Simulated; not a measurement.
# SnSrCa2S4, r2SCAN: a self-consistent calculation at fixed positions

Program: an electronic-structure code (development build), plane waves with its own PAW datasets. The cell is a known structure type with other elements put in, at an estimated volume, with no exact symmetry. It was generated, and needn't be a real material.

## Input

Lengths are in Å, energies in eV and positions fractional. Keys for the starting density, mixing and convergence are left out.

```yaml
crystal:
  lattice:
    - [-3.61563011, 3.53599341, 4.40051056]
    - [3.59113417, -3.55943336, 4.39962276]
    - [3.51787326, 3.4616765, -4.42022316]
  atoms:
    - { symbol: Sn, position: [0.037827, 0.04008, 0.031431] }
    - { symbol: Sr, position: [0.488876, 0.488818, 0.963101] }
    - { symbol: Ca, position: [0.25851, 0.713474, 0.50744] }
    - { symbol: Ca, position: [0.779796, 0.281756, 0.513907] }
    - { symbol: S, position: [0.052736, 0.988729, 0.403055] }
    - { symbol: S, position: [0.887189, 0.295784, 0.930912] }
    - { symbol: S, position: [0.647277, 0.677226, 0.592059] }
    - { symbol: S, position: [0.389466, 0.982956, 0.016123] }
kpoints:
  mp_grid: { grid: [4, 3, 4], shift: [0.0, 0.5, 0.0] }
magnetization:
  spin_polarized: false
scf:
  occupations: { method: gaussian, width: 0.0345 }
  lower_state_search: "off"
hamiltonian:
  pseudopotentials: { kind: paw }
  xc: r2scan
basis:
  ecutwfc: 500
```

## Result

- Free energy: -16870.5764 eV per cell, -2108.8221 eV per atom (its zero depends on the PAW datasets)
- Energy extrapolated to zero smearing: -16870.5763 eV per cell
- Valence electrons: 68
- k-points at the start of the run: 26
- Spin: not polarised

Electrons near each atom are the smooth valence density's integral over a sphere (radii in Å: Sn 1.40, Sr 1.40, Ca 1.40, S 1.32). The spheres may overlap, only waves up to 11 Å⁻¹ are summed, and the values aren't ionic charges.

| Atom | Electrons |
|---|---|
| Sn 1 | 12.41 |
| Sr 2 | 7.91 |
| Ca 3 | 8.59 |
| Ca 4 | 8.54 |
| S 5 | 5.37 |
| S 6 | 5.53 |
| S 7 | 5.40 |
| S 8 | 5.43 |

Long-wave Fourier components of the smooth valence density, as its integral over the cell times exp(-iG·r), in electrons:

| h k l | d, Å | Re | Im |
|---|---|---|---|
| 1 0 -1 | 5.545 | 6.51 | 0.97 |
| 0 1 0 | 5.513 | 6.68 | -2.86 |
| 0 1 -1 | 5.491 | 8.74 | -1.82 |
| 1 0 0 | 5.461 | 6.41 | -0.98 |
| 1 -1 0 | 5.056 | 4.28 | 1.12 |
| 0 0 1 | 4.918 | 3.49 | 1.76 |
| 1 1 -1 | 4.400 | -3.64 | -3.26 |
| 1 -1 -1 | 3.553 | 17.8 | 1.20 |
| 1 -1 1 | 3.498 | 13.4 | -3.51 |
| 2 0 -1 | 3.319 | 25.7 | 6.86 |
| 0 2 -1 | 3.319 | 23.4 | 6.31 |
| 1 1 -2 | 3.292 | 24.6 | -13.1 |
| 1 1 0 | 3.266 | 24.9 | -13.4 |
| 2 -1 -1 | 3.013 | 2.39 | 6.47 |

This state isn't known to be the ground state.
